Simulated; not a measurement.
# BaTb2CoO5, a composed functional +U: a self-consistent calculation at fixed positions

Program: an electronic-structure code (development build), plane waves with its own PAW datasets. The cell is a known structure type with other elements put in, at an estimated volume. It was generated, and needn't be a real material.

## Input

Lengths are in Å, energies in eV and positions fractional. Keys for the starting density, mixing and convergence are left out.

```yaml
crystal:
  lattice:
    - [0.0, 5.781923, 0.0]
    - [3.790922, 0.0, 0.0]
    - [1.895461, 2.890962, -5.68228]
  atoms:
    - { symbol: Ba, position: [0.5, 0.5, 0.0] }
    - { symbol: Tb, position: [0.2033, 0.7033, 0.5934], spin: 6.0 }
    - { symbol: Tb, position: [0.7967, 0.2967, 0.4066], spin: 6.0 }
    - { symbol: Co, position: [0.0, 0.0, 0.0], spin: 3.0 }
    - { symbol: O, position: [0.3898, 0.1499, 0.7002] }
    - { symbol: O, position: [0.91, 0.1499, 0.7002] }
    - { symbol: O, position: [0.6102, 0.8501, 0.2998] }
    - { symbol: O, position: [0.09, 0.8501, 0.2998] }
    - { symbol: O, position: [0.0, 0.5, 0.0] }
kpoints:
  mp_grid: { grid: [4, 5, 3], shift: [0.0, 0.5, 0.5] }
magnetization:
  spin_polarized: true
scf:
  occupations: { method: fermi_dirac }
hamiltonian:
  pseudopotentials: { kind: paw }
  xc: { exchange: { b88: 0.56, pbe: 0.44 }, correlation: lyp }
  hubbard:
    projectors: all-electron-ortho-atomic
    sites:
      - { species: Co, l: d, u_eff: 5.04 }
      - { species: Tb, l: f, u_eff: 5.02 }
basis:
  ecutwfc: 420
```

## Result

- Free energy: -33847.1661 eV per cell, -3760.7962 eV per atom (its zero depends on the PAW datasets)
- Energy extrapolated to zero smearing: -33847.1661 eV per cell
- Valence electrons: 95
- k-points at the start of the run: 31
- Spin: collinear
- Total spin moment of the cell: about 15.0 μB

Electrons near each atom are the smooth valence density's integral over a sphere (radii in Å: Ba 1.40, Tb 1.40, Co 1.39, O 0.95). The spheres may overlap, only waves up to 11 Å⁻¹ are summed, and the values aren't ionic charges. The spin moments are the program's own, from other spheres that don't overlap.

| Atom | Electrons | Spin moment, μB |
|---|---|---|
| Ba 1 | 7.37 | 0.00 |
| Tb 2 | 16.89 | 5.88 |
| Tb 3 | 16.89 | 5.88 |
| Co 4 | 16.91 | 2.46 |
| O 5 | 5.71 | 0.04 |
| O 6 | 5.71 | 0.04 |
| O 7 | 5.71 | 0.04 |
| O 8 | 5.71 | 0.04 |
| O 9 | 5.85 | 0.08 |

Long-wave Fourier components of the smooth valence density, as its integral over the cell times exp(-iG·r), in electrons:

| h k l | d, Å | Re | Im |
|---|---|---|---|
| 0 0 1 | 5.682 | -5.54 | 0.00 |
| 1 0 0 | 5.153 | 23.8 | 0.00 |
| 1 0 1 | 5.153 | 23.8 | 0.00 |
| 0 1 0 | 3.596 | 8.25 | 0.00 |
| 0 1 1 | 3.596 | 8.25 | 0.00 |
| 1 -1 0 | 3.170 | -11.1 | 0.00 |
| 1 1 1 | 3.170 | -11.1 | 0.00 |
| 1 0 2 | 3.169 | -6.00 | 0.00 |
| 1 0 -1 | 3.169 | -6.00 | 0.00 |
| 2 0 1 | 2.891 | 24.5 | 0.00 |
| 0 0 2 | 2.841 | 13.8 | 0.00 |
| 1 1 0 | 2.768 | 28.3 | 0.00 |
| 1 1 2 | 2.768 | 28.3 | 0.00 |
| 1 -1 1 | 2.768 | 28.3 | 0.00 |

This state isn't known to be the ground state. An open f shell has many self-consistent states, and a run often ends in a higher one.
